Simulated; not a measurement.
# Pd2H8Rb4, a composed functional: a self-consistent calculation at fixed positions

Program: an electronic-structure code (development build), plane waves with its own PAW datasets. The cell is strained, with displaced atoms. It was generated, and needn't be a real material.

## Input

Lengths are in Å, energies in eV and positions fractional. Keys for the starting density, mixing and convergence are left out.

```yaml
crystal:
  lattice:
    - [5.801816, 0.04781, 0.013508]
    - [0.04781, 5.747285, 0.0306]
    - [0.019693, 0.04461, 8.499529]
  atoms:
    - { symbol: Pd, position: [0.997887, 0.953112, 0.006024] }
    - { symbol: Pd, position: [0.500928, 0.506219, 0.502439] }
    - { symbol: H, position: [0.172761, 0.202772, 0.985174] }
    - { symbol: H, position: [0.314833, 0.739927, 0.495395] }
    - { symbol: H, position: [0.777813, 0.821931, 0.017412] }
    - { symbol: H, position: [0.727779, 0.296921, 0.489414] }
    - { symbol: H, position: [0.003916, 0.042867, 0.160344] }
    - { symbol: H, position: [0.516196, 0.481726, 0.692219] }
    - { symbol: H, position: [0.437714, 0.499017, 0.322511] }
    - { symbol: H, position: [0.044205, 0.016948, 0.788137] }
    - { symbol: Rb, position: [0.990241, 0.493146, 0.246056] }
    - { symbol: Rb, position: [0.005369, 0.487467, 0.744723] }
    - { symbol: Rb, position: [0.460432, 0.936013, 0.275446] }
    - { symbol: Rb, position: [0.506667, 0.975881, 0.77121] }
kpoints:
  mp_grid: { grid: [3, 3, 2], shift: [0.5, 0.0, 0.5] }
magnetization:
  spin_polarized: false
scf:
  occupations: { method: fermi_dirac, width: 0.0867 }
  lower_state_search: "off"
hamiltonian:
  pseudopotentials: { kind: paw }
  xc: { exchange: r2scan, correlation: pbesol }
basis:
  ecutwfc: 500
```

## Result

- Free energy: -27258.4839 eV per cell, -1947.0346 eV per atom (its zero depends on the PAW datasets)
- Energy extrapolated to zero smearing: -27258.4839 eV per cell
- Valence electrons: 80
- k-points at the start of the run: 9
- Spin: not polarised

Electrons near each atom are the smooth valence density's integral over a sphere (radii in Å: Pd 1.40, H 0.66, Rb 1.40). The spheres may overlap, only waves up to 11 Å⁻¹ are summed, and the values aren't ionic charges.

| Atom | Electrons |
|---|---|
| Pd 1 | 17.82 |
| Pd 2 | 17.67 |
| H 3 | 0.64 |
| H 4 | 0.68 |
| H 5 | 0.78 |
| H 6 | 0.64 |
| H 7 | 0.84 |
| H 8 | 0.71 |
| H 9 | 0.74 |
| H 10 | 0.63 |
| Rb 11 | 7.49 |
| Rb 12 | 7.48 |
| Rb 13 | 7.51 |
| Rb 14 | 7.48 |

Long-wave Fourier components of the smooth valence density, as its integral over the cell times exp(-iG·r), in electrons:

| h k l | d, Å | Re | Im |
|---|---|---|---|
| 0 0 1 | 8.499 | -0.34 | -0.23 |
| 1 0 0 | 5.801 | 0.34 | -1.28 |
| 0 1 0 | 5.747 | -0.93 | 7.69 |
| 1 0 1 | 4.801 | 31.7 | -0.41 |
| 0 1 1 | 4.784 | 33.9 | 3.18 |
| 1 0 -1 | 4.781 | 33.9 | 1.41 |
| 0 1 -1 | 4.737 | 29.8 | 3.45 |
| 0 0 2 | 4.250 | 6.73 | 0.94 |
| 1 1 0 | 4.117 | 9.81 | -1.98 |
| 1 -1 0 | 4.049 | 8.75 | -0.37 |
| 1 1 1 | 3.721 | -5.97 | 3.92 |
| 1 1 -1 | 3.689 | -1.61 | 6.26 |
| 1 -1 -1 | 3.662 | 3.25 | -3.89 |
| 1 -1 1 | 3.650 | 2.66 | -3.80 |

This state isn't known to be the ground state.
